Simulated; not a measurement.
# Si6GeC7, r2SCAN: a self-consistent calculation at fixed positions

Program: an electronic-structure code (development build), plane waves with its own PAW datasets. The cell is a crystal's, with a point defect. It was generated, and needn't be a real material.

## Input

Lengths are in Å, energies in eV and positions fractional. Keys for the starting density, mixing and convergence are left out.

```yaml
crystal:
  lattice:
    - [2.952124, -0.028239, 0.019538]
    - [-1.500518, 2.572304, -0.014273]
    - [-1.372355, 0.837072, 17.536124]
  atoms:
    - { symbol: Si, position: [0.956619, 0.953446, 0.00149] }
    - { symbol: Si, position: [0.159278, 0.782572, 0.573648] }
    - { symbol: Ge, position: [0.294894, 0.714029, 0.855126] }
    - { symbol: Si, position: [0.399449, 0.527791, 0.285752] }
    - { symbol: Si, position: [0.55429, 0.408075, 0.714291] }
    - { symbol: Si, position: [0.730081, 0.284677, 0.135706] }
    - { symbol: Si, position: [0.827938, 0.203676, 0.43115] }
    - { symbol: C, position: [0.988946, 0.962291, 0.107204] }
    - { symbol: C, position: [0.251396, 0.776526, 0.675184] }
    - { symbol: C, position: [0.33874, 0.662152, 0.968793] }
    - { symbol: C, position: [0.46632, 0.487443, 0.399938] }
    - { symbol: C, position: [0.61356, 0.358922, 0.819235] }
    - { symbol: C, position: [0.767867, 0.263631, 0.253104] }
    - { symbol: C, position: [0.89698, 0.164945, 0.543697] }
kpoints:
  mp_grid: { grid: [7, 7, 1], shift: [0.5, 0.5, 0.5] }
magnetization:
  spin_polarized: false
scf:
  occupations: { method: fermi_dirac, width: 0.0349 }
  lower_state_search: "off"
hamiltonian:
  pseudopotentials: { kind: paw }
  xc: r2scan
basis:
  ecutwfc: 500
```

## Result

- Free energy: -9896.8436 eV per cell, -706.9174 eV per atom (its zero depends on the PAW datasets)
- Energy extrapolated to zero smearing: -9896.8436 eV per cell
- Valence electrons: 66
- k-points at the start of the run: 25
- Spin: not polarised

Electrons near each atom are the smooth valence density's integral over a sphere (radii in Å: Si 1.40, Ge 1.40, C 1.06). The spheres may overlap, only waves up to 11 Å⁻¹ are summed, and the values aren't ionic charges.

| Atom | Electrons |
|---|---|
| Si 1 | 5.18 |
| Si 2 | 5.32 |
| Ge 3 | 14.51 |
| Si 4 | 4.89 |
| Si 5 | 4.92 |
| Si 6 | 4.98 |
| Si 7 | 4.98 |
| C 8 | 4.60 |
| C 9 | 4.48 |
| C 10 | 4.47 |
| C 11 | 4.47 |
| C 12 | 4.60 |
| C 13 | 4.42 |
| C 14 | 4.51 |

Long-wave Fourier components of the smooth valence density, as its integral over the cell times exp(-iG·r), in electrons:

| h k l | d, Å | Re | Im |
|---|---|---|---|
| 0 0 1 | 17.546 | 5.92 | 8.28 |
| 0 0 2 | 8.773 | -1.91 | 8.58 |
| 0 0 3 | 5.849 | -8.23 | 3.48 |
| 0 0 4 | 4.386 | -8.25 | -5.36 |
| 0 0 5 | 3.509 | -0.47 | -9.84 |
| 0 0 6 | 2.924 | 4.87 | -4.97 |
| 1 -1 -1 | 2.573 | -2.69 | 9.49 |
| 1 -1 0 | 2.569 | -8.96 | 5.65 |
| 0 1 0 | 2.555 | -3.55 | 6.52 |
| 0 1 1 | 2.545 | -9.62 | 5.50 |
| 1 0 0 | 2.534 | -3.12 | -7.22 |
| 1 -1 -2 | 2.524 | 8.99 | 9.73 |
| 1 0 -1 | 2.522 | -10.9 | -2.03 |
| 0 1 -1 | 2.512 | 9.02 | 9.63 |

This state isn't known to be the ground state.
